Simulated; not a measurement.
# Rb3Cd2As4, HSE06: a self-consistent calculation at fixed positions

Program: an electronic-structure code (development build), plane waves with its own PAW datasets. The cell is a known structure type with other elements put in, then strained and with its atoms displaced. It was generated, and needn't be a real material.

## Input

Lengths are in Å, energies in eV and positions fractional. Keys for the starting density, mixing and convergence are left out.

```yaml
crystal:
  lattice:
    - [-0.115463, 4.683855, 0.076172]
    - [9.062902, -2.556046, -0.147809]
    - [3.009201, -0.181193, -6.921516]
  atoms:
    - { symbol: Rb, position: [0.112875, 0.27693, 0.433613] }
    - { symbol: Rb, position: [0.890019, 0.720762, 0.567837] }
    - { symbol: Rb, position: [0.021064, 0.990533, 0.019038] }
    - { symbol: Cd, position: [0.353392, 0.658338, 0.980409] }
    - { symbol: Cd, position: [0.623614, 0.323482, 0.035132] }
    - { symbol: As, position: [0.257585, 0.42793, 0.808668] }
    - { symbol: As, position: [0.802078, 0.563572, 0.191685] }
    - { symbol: As, position: [0.491747, 0.994812, 0.682819] }
    - { symbol: As, position: [0.503446, 0.996269, 0.354035] }
kpoints:
  mp_grid: { grid: [3, 1, 2], shift: [0, 0, 0] }
magnetization:
  spin_polarized: false
scf:
  occupations: { method: fermi_dirac }
hamiltonian:
  pseudopotentials: { kind: paw }
  xc: hse06
basis:
  ecutwfc: 420
```

## Result

The hybrid ran on the mesh above. Its free energy and density were then corrected to a 4×3×3 mesh, by adding the change that a PBE run showed between the two meshes.

- Free energy: -45755.8373 eV per cell, -5083.9819 eV per atom (its zero depends on the PAW datasets)
- Valence electrons: 127
- k-points at the start of the run: 4
- Spin: not polarised

Electrons near each atom are the smooth valence density's integral over a sphere (radii in Å: Rb 1.40, Cd 1.40, As 1.40). The spheres may overlap, only waves up to 11 Å⁻¹ are summed, and the values aren't ionic charges.

| Atom | Electrons |
|---|---|
| Rb 1 | 7.49 |
| Rb 2 | 7.49 |
| Rb 3 | 7.48 |
| Cd 4 | 18.66 |
| Cd 5 | 18.72 |
| As 6 | 13.92 |
| As 7 | 13.89 |
| As 8 | 13.88 |
| As 9 | 13.90 |

Long-wave Fourier components of the smooth valence density, as its integral over the cell times exp(-iG·r), in electrons:

| h k l | d, Å | Re | Im |
|---|---|---|---|
| 0 1 0 | 8.212 | -11.1 | -0.52 |
| 0 0 1 | 6.882 | 25.6 | -0.96 |
| 0 1 1 | 6.824 | -32.1 | 0.65 |
| 1 -1 0 | 4.537 | -16.5 | -2.61 |
| 1 0 0 | 4.462 | -27.6 | -3.47 |
| 0 1 -1 | 4.454 | -28.3 | -2.29 |
| 0 2 1 | 4.407 | -17.8 | -0.51 |
| 0 2 0 | 4.106 | 18.2 | 0.85 |
| 1 -1 -1 | 4.065 | 26.2 | -4.47 |
| 1 0 1 | 3.891 | 13.5 | -7.14 |
| 0 1 2 | 3.770 | -0.14 | 2.75 |
| 1 -2 -1 | 3.675 | 31.1 | 5.26 |
| 1 0 -1 | 3.613 | -31.0 | 2.17 |
| 1 -2 0 | 3.613 | -11.8 | 2.13 |

This state isn't known to be the ground state.
